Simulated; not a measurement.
# K2NaF6Ta, PBE: a self-consistent calculation at fixed positions

Program: an electronic-structure code (development build), plane waves with its own PAW datasets. The cell is a known structure type with other elements put in, at an estimated volume. It was generated, and needn't be a real material.

## Input

Lengths are in Å, energies in eV and positions fractional. Keys for the starting density, mixing and convergence are left out.

```yaml
crystal:
  lattice:
    - [0.0, 4.246108, 4.246108]
    - [4.246108, 0.0, 4.246108]
    - [4.246108, 4.246108, 0.0]
  atoms:
    - { symbol: K, position: [0.25, 0.25, 0.25] }
    - { symbol: K, position: [0.75, 0.75, 0.75] }
    - { symbol: Na, position: [0.5, 0.5, 0.5] }
    - { symbol: F, position: [0.76, 0.24, 0.24] }
    - { symbol: F, position: [0.24, 0.76, 0.24] }
    - { symbol: F, position: [0.24, 0.76, 0.76] }
    - { symbol: F, position: [0.76, 0.24, 0.76] }
    - { symbol: F, position: [0.24, 0.24, 0.76] }
    - { symbol: F, position: [0.76, 0.76, 0.24] }
    - { symbol: Ta, position: [0.0, 0.0, 0.0] }
kpoints:
  mp_grid: { grid: [4, 4, 4], shift: [0.0, 0.0, 0.0] }
magnetization:
  spin_polarized: false
scf:
  occupations: { method: fermi_dirac }
  lower_state_search: "off"
hamiltonian:
  pseudopotentials: { kind: paw }
  xc: pbe
basis:
  ecutwfc: 420
```

## Result

- Free energy: -19353.9228 eV per cell, -1935.3923 eV per atom (its zero depends on the PAW datasets)
- Energy extrapolated to zero smearing: -19353.7328 eV per cell
- Valence electrons: 82
- k-points at the start of the run: 8
- Spin: not polarised

Electrons near each atom are the smooth valence density's integral over a sphere (radii in Å: K 1.40, Na 1.40, F 0.96, Ta 1.40). The spheres may overlap, only waves up to 11 Å⁻¹ are summed, and the values aren't ionic charges.

| Atom | Electrons |
|---|---|
| K 1 | 7.81 |
| K 2 | 7.81 |
| Na 3 | 8.60 |
| F 4 | 6.74 |
| F 5 | 6.74 |
| F 6 | 6.74 |
| F 7 | 6.74 |
| F 8 | 6.74 |
| F 9 | 6.74 |
| Ta 10 | 11.67 |

Long-wave Fourier components of the smooth valence density, as its integral over the cell times exp(-iG·r), in electrons:

| h k l | d, Å | Re | Im |
|---|---|---|---|
| 0 1 0 | 4.903 | 4.28 | 0.00 |
| 1 0 0 | 4.903 | 4.28 | 0.00 |
| 1 1 1 | 4.903 | 4.28 | 0.00 |
| 0 0 1 | 4.903 | 4.28 | 0.00 |
| 0 1 1 | 4.246 | 16.2 | 0.00 |
| 1 0 1 | 4.246 | 16.2 | 0.00 |
| 1 1 0 | 4.246 | 16.2 | 0.00 |
| 1 -1 0 | 3.002 | 12.5 | 0.00 |
| 0 1 -1 | 3.002 | 12.5 | 0.00 |
| 1 0 -1 | 3.002 | 12.5 | 0.00 |
| 1 1 2 | 3.002 | 12.5 | 0.00 |
| 1 2 1 | 3.002 | 12.5 | 0.00 |
| 2 1 1 | 3.002 | 12.5 | 0.00 |
| 0 1 2 | 2.561 | -1.42 | 0.00 |

This state isn't known to be the ground state.
